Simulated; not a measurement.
# FeF6Rb2Na, a composed functional: a self-consistent calculation at fixed positions

Program: an electronic-structure code (development build), plane waves with its own PAW datasets. The cell matches entry 1518172 of the Crystallography Open Database, at 1.000 times its volume per atom.

## Input

Lengths are in Å, energies in eV and positions fractional. Keys for the starting density, mixing and convergence are left out.

```yaml
crystal:
  lattice:
    - [0.0, 4.23119, 4.23119]
    - [4.23119, 0.0, 4.23119]
    - [4.23119, 4.23119, 0.0]
  atoms:
    - { symbol: Fe, position: [0.0, 0.0, 0.0] }
    - { symbol: F, position: [0.7716, 0.2284, 0.2284] }
    - { symbol: F, position: [0.2284, 0.7716, 0.2284] }
    - { symbol: F, position: [0.2284, 0.7716, 0.7716] }
    - { symbol: F, position: [0.7716, 0.2284, 0.7716] }
    - { symbol: F, position: [0.2284, 0.2284, 0.7716] }
    - { symbol: F, position: [0.7716, 0.7716, 0.2284] }
    - { symbol: Rb, position: [0.25, 0.25, 0.25] }
    - { symbol: Rb, position: [0.75, 0.75, 0.75] }
    - { symbol: Na, position: [0.5, 0.5, 0.5] }
kpoints:
  mp_grid: { grid: [2, 2, 2], shift: [0, 0, 0] }
magnetization:
  spin_polarized: false
scf:
  occupations: { method: fermi_dirac }
hamiltonian:
  pseudopotentials: { kind: paw }
  xc:
    exchange: hjs_pbesol
    correlation: pbesol
    exx: { coeff: 0.173, omega: 0.207 }
total_charge: 1
basis:
  ecutwfc: 420
```

## Result

The hybrid ran on the mesh above. Its free energy and density were then corrected to a 4×4×4 mesh, by adding the change that a PBEsol run showed between the two meshes.

- Free energy: -17211.4715 eV per cell, -1721.1471 eV per atom (its zero depends on the PAW datasets)
- Valence electrons: 84
- k-points at the start of the run: 3
- Spin: not polarised

Electrons near each atom are the smooth valence density's integral over a sphere (radii in Å: Fe 1.40, F 0.96, Rb 1.40, Na 1.40). The spheres may overlap, only waves up to 11 Å⁻¹ are summed, and the values aren't ionic charges.

| Atom | Electrons |
|---|---|
| Fe 1 | 16.13 |
| F 2 | 6.65 |
| F 3 | 6.65 |
| F 4 | 6.65 |
| F 5 | 6.65 |
| F 6 | 6.65 |
| F 7 | 6.65 |
| Rb 8 | 7.44 |
| Rb 9 | 7.44 |
| Na 10 | 8.34 |

Long-wave Fourier components of the smooth valence density, as its integral over the cell times exp(-iG·r), in electrons:

| h k l | d, Å | Re | Im |
|---|---|---|---|
| 0 0 1 | 4.886 | 11.0 | 0.00 |
| 0 1 0 | 4.886 | 11.0 | 0.00 |
| 1 0 0 | 4.886 | 11.0 | 0.00 |
| 1 1 1 | 4.886 | 11.0 | 0.00 |
| 0 1 1 | 4.231 | 21.5 | 0.00 |
| 1 0 1 | 4.231 | 21.5 | 0.00 |
| 1 1 0 | 4.231 | 21.5 | 0.00 |
| 0 1 -1 | 2.992 | 15.9 | 0.00 |
| 1 0 -1 | 2.992 | 15.9 | 0.00 |
| 1 1 2 | 2.992 | 15.9 | 0.00 |
| 1 2 1 | 2.992 | 15.9 | 0.00 |
| 1 -1 0 | 2.992 | 15.9 | 0.00 |
| 2 1 1 | 2.992 | 15.9 | 0.00 |
| 0 1 2 | 2.551 | 2.59 | 0.00 |

This state isn't known to be the ground state.
